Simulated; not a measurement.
# Si2ThPt2, a composed functional: a self-consistent calculation at fixed positions

Program: an electronic-structure code (development build), plane waves with its own PAW datasets. The cell is a known structure type with other elements put in, then strained and with its atoms displaced. It was generated, and needn't be a real material.

## Input

Lengths are in Å, energies in eV and positions fractional. Keys for the starting density, mixing and convergence are left out.

```yaml
crystal:
  lattice:
    - [-0.011796, 4.255286, 0.004938]
    - [4.196068, -0.011796, 0.012788]
    - [2.076956, 2.115884, -4.953387]
  atoms:
    - { symbol: Si, position: [0.33183, 0.413623, 0.222814] }
    - { symbol: Si, position: [0.634253, 0.584517, 0.727237] }
    - { symbol: Th, position: [0.001435, 0.035923, 0.037873] }
    - { symbol: Pt, position: [0.676121, 0.285769, 0.498253] }
    - { symbol: Pt, position: [0.271945, 0.792426, 0.463568] }
kpoints:
  mp_grid: { grid: [3, 3, 3], shift: [0, 0, 0] }
magnetization:
  spin_polarized: false
scf:
  occupations: { method: fermi_dirac }
hamiltonian:
  pseudopotentials: { kind: paw }
  xc:
    exchange: pbe
    correlation: pbe
    exx: { coeff: 0.173, omega: 0.169 }
basis:
  ecutwfc: 420
```

## Result

The hybrid ran on the mesh above. Its free energy and density were then corrected to a 5×5×4 mesh, by adding the change that a PBE run showed between the two meshes.

- Free energy: -39560.5395 eV per cell, -7912.1079 eV per atom (its zero depends on the PAW datasets)
- Valence electrons: 56
- k-points at the start of the run: 14
- Spin: not polarised

Electrons near each atom are the smooth valence density's integral over a sphere (radii in Å: Si 1.40, Th 1.40, Pt 1.40). The spheres may overlap, only waves up to 11 Å⁻¹ are summed, and the values aren't ionic charges.

| Atom | Electrons |
|---|---|
| Si 1 | 3.90 |
| Si 2 | 4.14 |
| Th 3 | 8.57 |
| Pt 4 | 17.47 |
| Pt 5 | 17.36 |

Long-wave Fourier components of the smooth valence density, as its integral over the cell times exp(-iG·r), in electrons:

| h k l | d, Å | Re | Im |
|---|---|---|---|
| 0 0 1 | 4.962 | -21.7 | -5.34 |
| 1 0 0 | 3.914 | -4.08 | -1.62 |
| 1 0 1 | 3.908 | 7.52 | -0.91 |
| 0 1 0 | 3.873 | 2.95 | -1.49 |
| 0 1 1 | 3.856 | 5.55 | -3.24 |
| 1 -1 0 | 2.996 | -13.6 | -7.39 |
| 1 1 1 | 2.979 | -15.9 | -1.86 |
| 1 0 -1 | 2.615 | 11.2 | 0.86 |
| 1 0 2 | 2.609 | 1.59 | -1.57 |
| 0 1 -1 | 2.606 | 0.96 | 0.84 |
| 0 1 2 | 2.590 | -0.78 | -1.36 |
| 1 -1 1 | 2.568 | 18.7 | 9.29 |
| 1 -1 -1 | 2.562 | 18.0 | 6.05 |
| 1 1 0 | 2.561 | 19.9 | -2.03 |

This state isn't known to be the ground state.
